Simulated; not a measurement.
# Cd2Cl2O2H2Ge2Au2Y2, LDA: a self-consistent calculation at fixed positions

Program: an electronic-structure code (development build), plane waves with its own PAW datasets. The cell is a stack of two films. It was generated, and needn't be a real material.

## Input

Lengths are in Å, energies in eV and positions fractional. Keys for the starting density, mixing and convergence are left out.

```yaml
crystal:
  lattice:
    - [3.998819, -0.05552, -0.052755]
    - [1.951325, 3.517102, -0.071312]
    - [-0.225506, -0.221792, 17.164495]
  atoms:
    - { symbol: Cd, position: [0.910366, 0.377284, 0.384251] }
    - { symbol: Cd, position: [0.250842, 0.706753, 0.139122] }
    - { symbol: Cl, position: [0.916754, 0.392772, 0.056458] }
    - { symbol: Cl, position: [0.267542, 0.695415, 0.304965] }
    - { symbol: O, position: [0.544253, 0.031197, 0.429551] }
    - { symbol: O, position: [0.565782, 0.003982, 0.18408] }
    - { symbol: H, position: [0.572378, 0.02571, 0.378492] }
    - { symbol: H, position: [0.59454, 0.037757, 0.140244] }
    - { symbol: Ge, position: [0.78612, 0.636631, 0.944095] }
    - { symbol: Ge, position: [0.128948, 0.968265, 0.689826] }
    - { symbol: Au, position: [0.806403, 0.652741, 0.654905] }
    - { symbol: Au, position: [0.10699, 0.980222, 0.905216] }
    - { symbol: "Y", position: [0.449207, 0.285656, 0.536476] }
    - { symbol: "Y", position: [0.478523, 0.317961, 0.798676] }
kpoints:
  mp_grid: { grid: [5, 5, 1], shift: [0.0, 0.5, 0.5] }
magnetization:
  spin_polarized: false
scf:
  occupations: { method: cold, width: 0.1347 }
  lower_state_search: "off"
hamiltonian:
  pseudopotentials: { kind: paw }
  xc: lda
basis:
  ecutwfc: 420
```

## Result

- Free energy: -61119.6176 eV per cell, -4365.6870 eV per atom (its zero depends on the PAW datasets)
- Energy extrapolated to zero smearing: -61119.6142 eV per cell
- Valence electrons: 156
- k-points at the start of the run: 13
- Spin: not polarised

Electrons near each atom are the smooth valence density's integral over a sphere (radii in Å: Cd 1.40, Cl 1.28, O 0.95, H 0.66, Ge 1.40, Au 1.40, Y 1.40). The spheres may overlap, only waves up to 11 Å⁻¹ are summed, and the values aren't ionic charges.

| Atom | Electrons |
|---|---|
| Cd 1 | 18.73 |
| Cd 2 | 18.65 |
| Cl 3 | 6.32 |
| Cl 4 | 6.19 |
| O 5 | 5.95 |
| O 6 | 5.92 |
| H 7 | 1.30 |
| H 8 | 1.68 |
| Ge 9 | 13.46 |
| Ge 10 | 13.44 |
| Au 11 | 18.21 |
| Au 12 | 18.19 |
| Y 13 | 8.96 |
| Y 14 | 8.87 |

Long-wave Fourier components of the smooth valence density, as its integral over the cell times exp(-iG·r), in electrons:

| h k l | d, Å | Re | Im |
|---|---|---|---|
| 0 0 1 | 17.156 | 4.59 | 9.69 |
| 0 0 2 | 8.578 | -0.44 | 1.03 |
| 0 0 3 | 5.719 | 12.2 | -4.18 |
| 0 0 4 | 4.289 | -44.1 | 40.8 |
| 0 1 0 | 3.543 | -3.29 | 14.8 |
| 1 0 0 | 3.523 | 18.0 | -1.04 |
| 0 1 -1 | 3.488 | 7.55 | 9.18 |
| 1 0 -1 | 3.459 | 13.0 | -20.0 |
| 0 1 1 | 3.452 | 4.22 | 30.4 |
| 1 0 1 | 3.444 | -1.36 | -4.28 |
| 1 1 0 | 3.440 | 2.60 | -17.3 |
| 0 0 5 | 3.431 | -12.5 | 18.5 |
| 1 1 -1 | 3.397 | 13.2 | 1.05 |
| 1 1 1 | 3.350 | 19.9 | -4.88 |

This state isn't known to be the ground state.
